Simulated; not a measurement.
# CrY, RPBE: a self-consistent calculation at fixed positions

Program: an electronic-structure code (development build), plane waves with its own PAW datasets. The system is an isolated atom, molecule or cluster in a periodic box.

## Input

Lengths are in Å, energies in eV and positions fractional. Keys for the starting density, mixing and convergence are left out.

```yaml
crystal:
  lattice:
    - [12.847516, 0.0, 0.0]
    - [0.0, 11.142101, 0.0]
    - [0.0, 0.0, 11.02419]
  atoms:
    - { symbol: Cr, position: [0.6232192, 0.443655548, 0.441314792], spin: 0.7 }
    - { symbol: "Y", position: [0.3767808, 0.556344452, 0.558685208], spin: 4.09 }
kpoints:
  mp_grid: { grid: [1, 1, 1], shift: [0.0, 0.0, 0.0] }
magnetization:
  spin_polarized: true
scf:
  occupations: { method: gaussian, width: 0.0507 }
  lower_state_search: "off"
hamiltonian:
  pseudopotentials: { kind: paw }
  xc: rpbe
basis:
  ecutwfc: 420
```

## Result

- Free energy: -7231.0878 eV per cell, -3615.5439 eV per atom (its zero depends on the PAW datasets)
- Valence electrons: 25
- Spin: collinear
- Total spin moment of the cell: about 5.0 μB

Electrons near each atom are the smooth valence density's integral over a sphere (radii in Å: Cr 1.40, Y 1.40). The spheres may overlap, only waves up to 11 Å⁻¹ are summed, and the values aren't ionic charges. The spin moments are the program's own, from other spheres that don't overlap.

| Atom | Electrons | Spin moment, μB |
|---|---|---|
| Cr 1 | 12.76 | 4.87 |
| Y 2 | 8.69 | -0.38 |

Long-wave Fourier components of the smooth valence density, as its integral over the cell times exp(-iG·r), in electrons:

| h k l | d, Å | Re | Im |
|---|---|---|---|
| 1 0 0 | 12.848 | -17.2 | 2.36 |
| 0 1 0 | 11.142 | -22.2 | -1.20 |
| 0 0 1 | 11.024 | -22.0 | -1.25 |
| 1 1 0 | 8.418 | 20.8 | -1.48 |
| 1 -1 0 | 8.418 | 9.89 | -3.25 |
| 1 0 1 | 8.366 | 20.9 | -1.44 |
| 1 0 -1 | 8.366 | 9.58 | -3.29 |
| 0 1 1 | 7.837 | 16.9 | 2.44 |
| 0 1 -1 | 7.837 | 22.4 | -0.05 |
| 1 1 1 | 6.690 | -21.6 | 0.20 |
| 1 1 -1 | 6.690 | -15.3 | 2.70 |
| 1 -1 1 | 6.690 | -15.8 | 2.64 |
| 1 -1 -1 | 6.690 | -1.79 | 3.76 |
| 2 0 0 | 6.424 | 0.67 | -3.80 |

This state isn't known to be the ground state.
